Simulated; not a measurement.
# Tl4Al2F9Pd, r2SCAN: a self-consistent calculation at fixed positions

Program: an electronic-structure code (development build), plane waves with its own PAW datasets. The cell is a crystal's, with a point defect. It was generated, and needn't be a real material.

## Input

Lengths are in Å, energies in eV and positions fractional. Keys for the starting density, mixing and convergence are left out.

```yaml
crystal:
  lattice:
    - [5.109468, 4.155247, 0.061032]
    - [5.155929, -4.21197, 0.132398]
    - [-0.143438, 0.064611, -7.350776]
  atoms:
    - { symbol: Tl, position: [0.480935, 0.09789, 0.99329] }
    - { symbol: Tl, position: [0.504169, 0.903781, 0.504734] }
    - { symbol: Tl, position: [0.086909, 0.506859, 0.984866] }
    - { symbol: Tl, position: [0.906248, 0.491979, 0.516399] }
    - { symbol: Al, position: [0.026721, 0.999139, 0.743867] }
    - { symbol: Al, position: [0.981553, 0.987933, 0.251332] }
    - { symbol: F, position: [0.234359, 0.784222, 0.755814] }
    - { symbol: F, position: [0.782604, 0.244172, 0.264569] }
    - { symbol: F, position: [0.778086, 0.219527, 0.750843] }
    - { symbol: F, position: [0.227863, 0.773144, 0.251471] }
    - { symbol: F, position: [0.025939, 0.050279, 0.973706] }
    - { symbol: F, position: [0.978651, 0.961209, 0.485873] }
    - { symbol: F, position: [0.188933, 0.180536, 0.715301] }
    - { symbol: F, position: [0.805813, 0.829508, 0.209346] }
    - { symbol: Pd, position: [0.187736, 0.17324, 0.290608] }
    - { symbol: F, position: [0.800374, 0.833447, 0.784612] }
kpoints:
  mp_grid: { grid: [3, 3, 3], shift: [0.5, 0.5, 0.5] }
magnetization:
  spin_polarized: false
scf:
  occupations: { method: gaussian, width: 0.0873 }
  lower_state_search: "off"
hamiltonian:
  pseudopotentials: { kind: paw }
  xc: r2scan
basis:
  ecutwfc: 500
```

## Result

- Free energy: -61199.7586 eV per cell, -3824.9849 eV per atom (its zero depends on the PAW datasets)
- Energy extrapolated to zero smearing: -61199.7516 eV per cell
- Valence electrons: 139
- k-points at the start of the run: 14
- Spin: not polarised

Electrons near each atom are the smooth valence density's integral over a sphere (radii in Å: Tl 1.40, Al 1.40, F 0.96, Pd 1.40). The spheres may overlap, only waves up to 11 Å⁻¹ are summed, and the values aren't ionic charges.

| Atom | Electrons |
|---|---|
| Tl 1 | 11.12 |
| Tl 2 | 11.13 |
| Tl 3 | 11.10 |
| Tl 4 | 11.12 |
| Al 5 | 4.17 |
| Al 6 | 4.42 |
| F 7 | 6.77 |
| F 8 | 6.72 |
| F 9 | 6.72 |
| F 10 | 6.71 |
| F 11 | 6.82 |
| F 12 | 6.84 |
| F 13 | 6.77 |
| F 14 | 6.78 |
| Pd 15 | 17.45 |
| F 16 | 6.70 |

Long-wave Fourier components of the smooth valence density, as its integral over the cell times exp(-iG·r), in electrons:

| h k l | d, Å | Re | Im |
|---|---|---|---|
| 0 0 1 | 7.346 | -3.07 | -5.82 |
| 0 1 0 | 6.517 | 33.7 | -9.45 |
| 1 0 0 | 6.450 | 30.9 | -9.60 |
| 1 1 0 | 5.130 | -16.1 | -10.4 |
| 0 1 -1 | 4.969 | 5.56 | -2.42 |
| 1 0 -1 | 4.873 | 6.55 | -4.39 |
| 1 0 1 | 4.821 | -8.30 | -9.28 |
| 0 1 1 | 4.787 | -7.71 | -9.24 |
| 1 1 -1 | 4.283 | 5.61 | 17.7 |
| 1 -1 0 | 4.183 | -6.42 | -0.23 |
| 1 1 1 | 4.132 | -5.58 | 23.4 |
| 0 0 2 | 3.673 | -9.30 | 8.44 |
| 1 -1 1 | 3.662 | -2.94 | -8.24 |
| 1 -1 -1 | 3.609 | 0.49 | 8.23 |

This state isn't known to be the ground state.
